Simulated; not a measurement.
# Se4CrNb2, a composed functional: a self-consistent calculation at fixed positions

Program: an electronic-structure code (development build), plane waves with its own PAW datasets. The cell matches entry 1527788 of the Crystallography Open Database, at 0.984 times its volume per atom.

## Input

Lengths are in Å, energies in eV and positions fractional. Keys for the starting density, mixing and convergence are left out.

```yaml
crystal:
  lattice:
    - [0.0, 3.462674, 0.0]
    - [3.953307, -1.731337, 5.465812]
    - [3.024761, 0.0, -5.465812]
  atoms:
    - { symbol: Se, position: [0.6353, 0.2706, 0.9746] }
    - { symbol: Se, position: [0.3647, 0.7294, 0.0254] }
    - { symbol: Cr, position: [0.0, 0.0, 0.0] }
    - { symbol: Se, position: [0.899, 0.798, 0.554] }
    - { symbol: Se, position: [0.101, 0.202, 0.446] }
    - { symbol: Nb, position: [0.2575, 0.515, 0.32] }
    - { symbol: Nb, position: [0.7425, 0.485, 0.68] }
kpoints:
  mp_grid: { grid: [5, 3, 3], shift: [0.0, 0.5, 0.5] }
magnetization:
  spin_polarized: false
scf:
  occupations: { method: fermi_dirac }
  lower_state_search: "off"
hamiltonian:
  pseudopotentials: { kind: paw }
  xc:
    exchange: { pbe: { weight: 1.0, kappa: 0.537, mu: 0.2215 } }
    correlation: pbesol
basis:
  ecutwfc: 420
```

## Result

- Free energy: -34376.3096 eV per cell, -4910.9014 eV per atom (its zero depends on the PAW datasets)
- Energy extrapolated to zero smearing: -34376.2036 eV per cell
- Valence electrons: 104
- k-points at the start of the run: 23
- Spin: not polarised

Electrons near each atom are the smooth valence density's integral over a sphere (radii in Å: Se 1.40, Cr 1.40, Nb 1.40). The spheres may overlap, only waves up to 11 Å⁻¹ are summed, and the values aren't ionic charges.

| Atom | Electrons |
|---|---|
| Se 1 | 15.18 |
| Se 2 | 15.18 |
| Cr 3 | 13.40 |
| Se 4 | 15.32 |
| Se 5 | 15.32 |
| Nb 6 | 11.53 |
| Nb 7 | 11.53 |

Long-wave Fourier components of the smooth valence density, as its integral over the cell times exp(-iG·r), in electrons:

| h k l | d, Å | Re | Im |
|---|---|---|---|
| 0 1 0 | 6.106 | -4.30 | 0.00 |
| 0 0 1 | 5.654 | 4.43 | 0.00 |
| 0 1 -1 | 5.466 | 12.4 | 0.00 |
| 0 1 1 | 3.477 | 4.85 | 0.00 |
| 0 2 -1 | 3.346 | 7.35 | 0.00 |
| 1 0 0 | 3.331 | 12.6 | 0.00 |
| 1 -1 0 | 3.331 | 12.6 | 0.00 |
| 0 1 -2 | 3.121 | 1.56 | 0.00 |
| 0 2 0 | 3.053 | -16.4 | 0.00 |
| 1 0 -1 | 3.028 | -1.86 | 0.00 |
| 1 -1 1 | 3.028 | -1.86 | 0.00 |
| 0 0 2 | 2.827 | 37.1 | 0.00 |
| 1 0 1 | 2.735 | -37.2 | 0.00 |
| 1 -1 -1 | 2.735 | -37.2 | 0.00 |

This state isn't known to be the ground state.
